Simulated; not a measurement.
# Hg2Eu2, PBE: a self-consistent calculation at fixed positions

Program: an electronic-structure code (development build), plane waves with its own PAW datasets. The cell matches entry 1524578 of the Crystallography Open Database, at 0.961 times its volume per atom.

## Input

Lengths are in Å, energies in eV and positions fractional. Keys for the starting density, mixing and convergence are left out.

```yaml
crystal:
  lattice:
    - [3.82863122, 3.82863122, 0.0]
    - [0.0, 3.82863122, 3.82863122]
    - [3.82863122, 0.0, 3.82863122]
  atoms:
    - { symbol: Hg, position: [0.25, 0.25, 0.25], spin: 0.0 }
    - { symbol: Hg, position: [0.75, 0.75, 0.75], spin: 0.0 }
    - { symbol: Eu, position: [0.0, 0.0, 0.0], spin: 7.0 }
    - { symbol: Eu, position: [0.5, 0.5, 0.5], spin: 7.0 }
kpoints:
  mp_grid: { grid: [4, 4, 4], shift: [0.0, 0.0, 0.0] }
magnetization:
  spin_polarized: true
scf:
  occupations: { method: methfessel_paxton, width: 0.036 }
hamiltonian:
  pseudopotentials: { kind: paw }
  xc: pbe
basis:
  ecutwfc: 420
```

## Result

- Free energy: -45162.0986 eV per cell, -11290.5246 eV per atom (its zero depends on the PAW datasets)
- Energy extrapolated to zero smearing: -45162.0986 eV per cell
- Valence electrons: 74
- k-points at the start of the run: 8
- Spin: collinear
- Total spin moment of the cell: about 14.1 μB

Electrons near each atom are the smooth valence density's integral over a sphere (radii in Å: Hg 1.40, Eu 1.40). The spheres may overlap, only waves up to 11 Å⁻¹ are summed, and the values aren't ionic charges. The spin moments are the program's own, from other spheres that don't overlap.

| Atom | Electrons | Spin moment, μB |
|---|---|---|
| Hg 1 | 18.63 | 0.03 |
| Hg 2 | 18.63 | 0.03 |
| Eu 3 | 14.80 | 6.82 |
| Eu 4 | 14.80 | 6.82 |

Long-wave Fourier components of the smooth valence density, as its integral over the cell times exp(-iG·r), in electrons:

| h k l | d, Å | Re | Im |
|---|---|---|---|
| 0 1 1 | 3.829 | -6.39 | 0.00 |
| 1 0 1 | 3.829 | -6.39 | 0.00 |
| 1 1 0 | 3.829 | -6.39 | 0.00 |
| 0 1 -1 | 2.707 | 40.3 | 0.00 |
| 1 0 -1 | 2.707 | 40.3 | 0.00 |
| 1 1 2 | 2.707 | 40.3 | 0.00 |
| 1 2 1 | 2.707 | 40.3 | 0.00 |
| 1 -1 0 | 2.707 | 40.3 | 0.00 |
| 2 1 1 | 2.707 | 40.3 | 0.00 |
| 0 0 2 | 2.211 | -3.73 | 0.00 |
| 0 2 0 | 2.211 | -3.73 | 0.00 |
| 2 0 0 | 2.211 | -3.73 | 0.00 |
| 2 2 2 | 2.211 | -3.73 | 0.00 |
| 0 2 2 | 1.914 | 25.5 | 0.00 |

This state isn't known to be the ground state.
